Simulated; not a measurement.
# ISr2Ru, r2SCAN: a self-consistent calculation at fixed positions

Program: an electronic-structure code (development build), plane waves with its own PAW datasets. The cell is a known structure type with other elements put in, at an estimated volume. It was generated, and needn't be a real material.

## Input

Lengths are in Å, energies in eV and positions fractional. Keys for the starting density, mixing and convergence are left out.

```yaml
crystal:
  lattice:
    - [2.022106, 3.502388, 0.0]
    - [-2.022106, 3.502388, 0.0]
    - [-2.022106, 1.167459, 7.769751]
  atoms:
    - { symbol: I, position: [0.0, 0.0, 0.0] }
    - { symbol: Sr, position: [0.2764, 0.4472, 0.8292] }
    - { symbol: Sr, position: [0.7236, 0.5528, 0.1708] }
    - { symbol: Ru, position: [0.5, 0.0, 0.5] }
kpoints:
  mp_grid: { grid: [5, 5, 3], shift: [0.0, 0.0, 0.5] }
magnetization:
  spin_polarized: false
scf:
  occupations: { method: fermi_dirac }
  lower_state_search: "off"
hamiltonian:
  pseudopotentials: { kind: paw }
  xc: r2scan
basis:
  ecutwfc: 500
```

## Result

- Free energy: -20522.5277 eV per cell, -5130.6319 eV per atom (its zero depends on the PAW datasets)
- Energy extrapolated to zero smearing: -20522.4486 eV per cell
- Valence electrons: 53
- k-points at the start of the run: 24
- Spin: not polarised

Electrons near each atom are the smooth valence density's integral over a sphere (radii in Å: I 1.40, Sr 1.40, Ru 1.40). The spheres may overlap, only waves up to 11 Å⁻¹ are summed, and the values aren't ionic charges.

| Atom | Electrons |
|---|---|
| I 1 | 15.71 |
| Sr 2 | 8.44 |
| Sr 3 | 8.44 |
| Ru 4 | 14.63 |

Long-wave Fourier components of the smooth valence density, as its integral over the cell times exp(-iG·r), in electrons:

| h k l | d, Å | Re | Im |
|---|---|---|---|
| 0 0 1 | 7.770 | 8.89 | 0.00 |
| 0 0 2 | 3.885 | 17.4 | 0.00 |
| 1 0 0 | 3.463 | -1.38 | 0.00 |
| 1 1 0 | 3.463 | -1.38 | 0.00 |
| 0 1 1 | 3.463 | -1.38 | 0.00 |
| 1 0 -1 | 3.354 | 11.7 | 0.00 |
| 1 1 1 | 3.354 | 11.7 | 0.00 |
| 0 1 0 | 3.354 | 11.7 | 0.00 |
| 0 1 2 | 3.002 | 27.0 | 0.00 |
| 1 0 1 | 3.002 | 27.0 | 0.00 |
| 1 1 -1 | 3.002 | 27.0 | 0.00 |
| 1 0 -2 | 2.800 | -5.74 | 0.00 |
| 1 1 2 | 2.800 | -5.74 | 0.00 |
| 0 1 -1 | 2.800 | -5.74 | 0.00 |

This state isn't known to be the ground state.
